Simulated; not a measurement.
# Sb2Tm2, PBE +U: a self-consistent calculation at fixed positions

Program: an electronic-structure code (development build), plane waves with its own PAW datasets. The cell matches entry 1537608 of the Crystallography Open Database, at 1.008 times its volume per atom.

## Input

Lengths are in Å, energies in eV and positions fractional. Keys for the starting density, mixing and convergence are left out.

```yaml
crystal:
  lattice:
    - [3.10296308, 3.10296308, 6.20592616]
    - [-3.10296308, 3.10296308, 0.0]
    - [3.10296308, 3.10296308, 0.0]
  atoms:
    - { symbol: Sb, position: [0.0, 0.0, 0.0], spin: 0.0 }
    - { symbol: Sb, position: [0.5, 0.5, 0.0], spin: 0.0 }
    - { symbol: Tm, position: [0.0, 0.5, 0.5], spin: 1.4 }
    - { symbol: Tm, position: [0.5, 0.0, 0.5], spin: 1.4 }
  symmetry: { detect: false, time_reversal: true }
kpoints:
  mp_grid: { grid: [3, 4, 5], shift: [0.5, 0.5, 0.5] }
magnetization:
  spin_polarized: true
scf:
  occupations: { method: cold, width: 0.0117 }
hamiltonian:
  pseudopotentials: { kind: paw }
  xc: pbe
  hubbard:
    projectors: all-electron-ortho-atomic
    sites: [{ species: Tm, l: f, u_eff: 4.24 }]
basis:
  ecutwfc: 420
```

## Result

- Free energy: -38794.4651 eV per cell, -9698.6163 eV per atom (its zero depends on the PAW datasets)
- Energy extrapolated to zero smearing: -38794.4650 eV per cell
- Valence electrons: 76
- k-points at the start of the run: 30
- Spin: collinear
- Total spin moment of the cell: about 3.3 μB

Electrons near each atom are the smooth valence density's integral over a sphere (radii in Å: Sb 1.40, Tm 1.40). The spheres may overlap, only waves up to 11 Å⁻¹ are summed, and the values aren't ionic charges. The spin moments are the program's own, from other spheres that don't overlap.

| Atom | Electrons | Spin moment, μB |
|---|---|---|
| Sb 1 | 13.29 | 0.03 |
| Sb 2 | 13.29 | 0.03 |
| Tm 3 | 20.77 | 1.61 |
| Tm 4 | 20.77 | 1.61 |

Long-wave Fourier components of the smooth valence density, as its integral over the cell times exp(-iG·r), in electrons:

| h k l | d, Å | Re | Im |
|---|---|---|---|
| 0 0 1 | 3.583 | -13.9 | 0.00 |
| 1 1 0 | 3.583 | -13.9 | 0.00 |
| 1 -1 0 | 3.583 | -13.9 | 0.00 |
| 2 0 1 | 3.583 | -13.9 | 0.00 |
| 1 1 1 | 3.103 | 50.2 | 0.00 |
| 1 -1 1 | 3.103 | 50.2 | 0.00 |
| 2 0 0 | 3.103 | 50.2 | 0.00 |
| 0 2 0 | 2.194 | 38.2 | 0.00 |
| 1 1 -1 | 2.194 | 38.2 | 0.00 |
| 1 -1 -1 | 2.194 | 38.2 | 0.00 |
| 2 0 2 | 2.194 | 38.2 | 0.00 |
| 3 1 1 | 2.194 | 38.2 | 0.00 |
| 3 -1 1 | 2.194 | 38.2 | 0.00 |
| 0 2 1 | 1.871 | -11.0 | 0.00 |

This state isn't known to be the ground state. An open f shell has many self-consistent states, and a run often ends in a higher one.
